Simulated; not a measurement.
# Ca2Cl6H4, r2SCAN: a self-consistent calculation at fixed positions

Program: an electronic-structure code (development build), plane waves with its own PAW datasets. The cell is a known structure type with other elements put in, then strained and with its atoms displaced. It was generated, and needn't be a real material.

## Input

Lengths are in Å, energies in eV and positions fractional. Keys for the starting density, mixing and convergence are left out.

```yaml
crystal:
  lattice:
    - [6.790197, -0.007244, -0.021316]
    - [-0.00442, 4.139928, 0.00775]
    - [-2.749527, 0.015801, 6.915045]
  atoms:
    - { symbol: Ca, position: [0.30302, 0.254624, 0.128755] }
    - { symbol: Ca, position: [0.696138, 0.7533, 0.872909] }
    - { symbol: Cl, position: [0.244114, 0.753988, 0.436674] }
    - { symbol: Cl, position: [0.753578, 0.241512, 0.556973] }
    - { symbol: Cl, position: [0.097649, 0.74693, 0.917216] }
    - { symbol: Cl, position: [0.901975, 0.256771, 0.084015] }
    - { symbol: H, position: [0.11452, 0.752106, 0.776803] }
    - { symbol: H, position: [0.885046, 0.257138, 0.221111] }
    - { symbol: Cl, position: [0.566168, 0.750275, 0.161016] }
    - { symbol: Cl, position: [0.433803, 0.252013, 0.836537] }
    - { symbol: H, position: [0.695104, 0.751963, 0.299506] }
    - { symbol: H, position: [0.305053, 0.254596, 0.702078] }
kpoints:
  mp_grid: { grid: [3, 4, 3], shift: [0.0, 0.5, 0.0] }
magnetization:
  spin_polarized: false
scf:
  occupations: { method: fermi_dirac }
  lower_state_search: "off"
hamiltonian:
  pseudopotentials: { kind: paw }
  xc: r2scan
basis:
  ecutwfc: 500
```

## Result

- Free energy: -10209.9536 eV per cell, -850.8295 eV per atom (its zero depends on the PAW datasets)
- Energy extrapolated to zero smearing: -10209.8977 eV per cell
- Valence electrons: 66
- k-points at the start of the run: 18
- Spin: not polarised

Electrons near each atom are the smooth valence density's integral over a sphere (radii in Å: Ca 1.40, Cl 1.28, H 0.66). The spheres may overlap, only waves up to 11 Å⁻¹ are summed, and the values aren't ionic charges.

| Atom | Electrons |
|---|---|
| Ca 1 | 8.65 |
| Ca 2 | 8.66 |
| Cl 3 | 6.19 |
| Cl 4 | 6.19 |
| Cl 5 | 6.74 |
| Cl 6 | 6.76 |
| H 7 | 1.09 |
| H 8 | 1.13 |
| Cl 9 | 6.73 |
| Cl 10 | 6.74 |
| H 11 | 1.10 |
| H 12 | 1.14 |

Long-wave Fourier components of the smooth valence density, as its integral over the cell times exp(-iG·r), in electrons:

| h k l | d, Å | Re | Im |
|---|---|---|---|
| 0 0 1 | 6.906 | 17.0 | -0.28 |
| 1 0 0 | 6.302 | -5.57 | 0.01 |
| 1 0 -1 | 5.869 | 4.69 | 0.10 |
| 0 1 0 | 4.140 | -0.05 | 0.02 |
| 1 0 1 | 3.976 | -5.77 | -0.11 |
| 1 0 -2 | 3.656 | 5.86 | 0.38 |
| 0 1 1 | 3.557 | -3.63 | 0.46 |
| 0 1 -1 | 3.545 | 2.41 | -0.10 |
| 1 -1 0 | 3.461 | 2.11 | 0.35 |
| 1 1 0 | 3.459 | -2.42 | 0.42 |
| 0 0 2 | 3.453 | 4.11 | 0.16 |
| 1 -1 -1 | 3.389 | 5.29 | -0.01 |
| 2 0 -1 | 3.381 | 1.94 | -0.23 |
| 1 1 -1 | 3.377 | -5.21 | 0.02 |

This state isn't known to be the ground state.
